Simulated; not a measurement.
# Fe2C2O6, a composed functional: a self-consistent calculation at fixed positions

Program: an electronic-structure code (development build), plane waves with its own PAW datasets. The cell matches entry 9015324 of the Crystallography Open Database, at 0.978 times its volume per atom.

## Input

Lengths are in Å, energies in eV and positions fractional. Keys for the starting density, mixing and convergence are left out.

```yaml
crystal:
  lattice:
    - [2.31510387, 1.33662502, 5.01936756]
    - [-2.31510387, 1.33662502, 5.01936756]
    - [0.0, -2.67325004, 5.01936756]
  atoms:
    - { symbol: Fe, position: [0.0, 0.0, 0.0] }
    - { symbol: Fe, position: [0.5, 0.5, 0.5] }
    - { symbol: C, position: [0.25, 0.25, 0.25] }
    - { symbol: C, position: [0.75, 0.75, 0.75] }
    - { symbol: O, position: [0.523, 0.977, 0.25] }
    - { symbol: O, position: [0.25, 0.523, 0.977] }
    - { symbol: O, position: [0.977, 0.25, 0.523] }
    - { symbol: O, position: [0.477, 0.023, 0.75] }
    - { symbol: O, position: [0.75, 0.477, 0.023] }
    - { symbol: O, position: [0.023, 0.75, 0.477] }
kpoints:
  mp_grid: { grid: [5, 5, 5], shift: [0.0, 0.0, 0.0] }
magnetization:
  spin_polarized: false
scf:
  occupations: { method: fermi_dirac }
  lower_state_search: "off"
hamiltonian:
  pseudopotentials: { kind: paw }
  xc: { exchange: rpbe, correlation: pbe }
basis:
  ecutwfc: 420
```

## Result

- Free energy: -12884.7423 eV per cell, -1288.4742 eV per atom (its zero depends on the PAW datasets)
- Energy extrapolated to zero smearing: -12884.7193 eV per cell
- Valence electrons: 76
- k-points at the start of the run: 19
- Spin: not polarised

Electrons near each atom are the smooth valence density's integral over a sphere (radii in Å: Fe 1.40, C 1.06, O 0.95). The spheres may overlap, only waves up to 11 Å⁻¹ are summed, and the values aren't ionic charges.

| Atom | Electrons |
|---|---|
| Fe 1 | 15.56 |
| Fe 2 | 15.56 |
| C 3 | 6.23 |
| C 4 | 6.23 |
| O 5 | 6.00 |
| O 6 | 6.00 |
| O 7 | 6.00 |
| O 8 | 6.00 |
| O 9 | 6.00 |
| O 10 | 6.00 |

Long-wave Fourier components of the smooth valence density, as its integral over the cell times exp(-iG·r), in electrons:

| h k l | d, Å | Re | Im |
|---|---|---|---|
| 1 0 1 | 3.539 | 13.1 | 0.00 |
| 1 1 0 | 3.539 | 13.1 | 0.00 |
| 0 1 1 | 3.539 | 13.1 | 0.00 |
| 1 1 2 | 2.745 | 31.2 | 0.00 |
| 2 1 1 | 2.745 | 31.2 | 0.00 |
| 1 2 1 | 2.745 | 31.2 | 0.00 |
| 2 2 2 | 2.510 | -6.19 | 0.00 |
| 1 0 -1 | 2.315 | 13.0 | 0.00 |
| 0 1 -1 | 2.315 | 13.0 | 0.00 |
| 1 -1 0 | 2.315 | 13.0 | 0.00 |
| 0 1 2 | 2.102 | -14.6 | 0.00 |
| 1 0 2 | 2.102 | 14.6 | 0.00 |
| 2 0 1 | 2.102 | -14.6 | 0.00 |
| 2 1 0 | 2.102 | 14.6 | 0.00 |

This state isn't known to be the ground state.
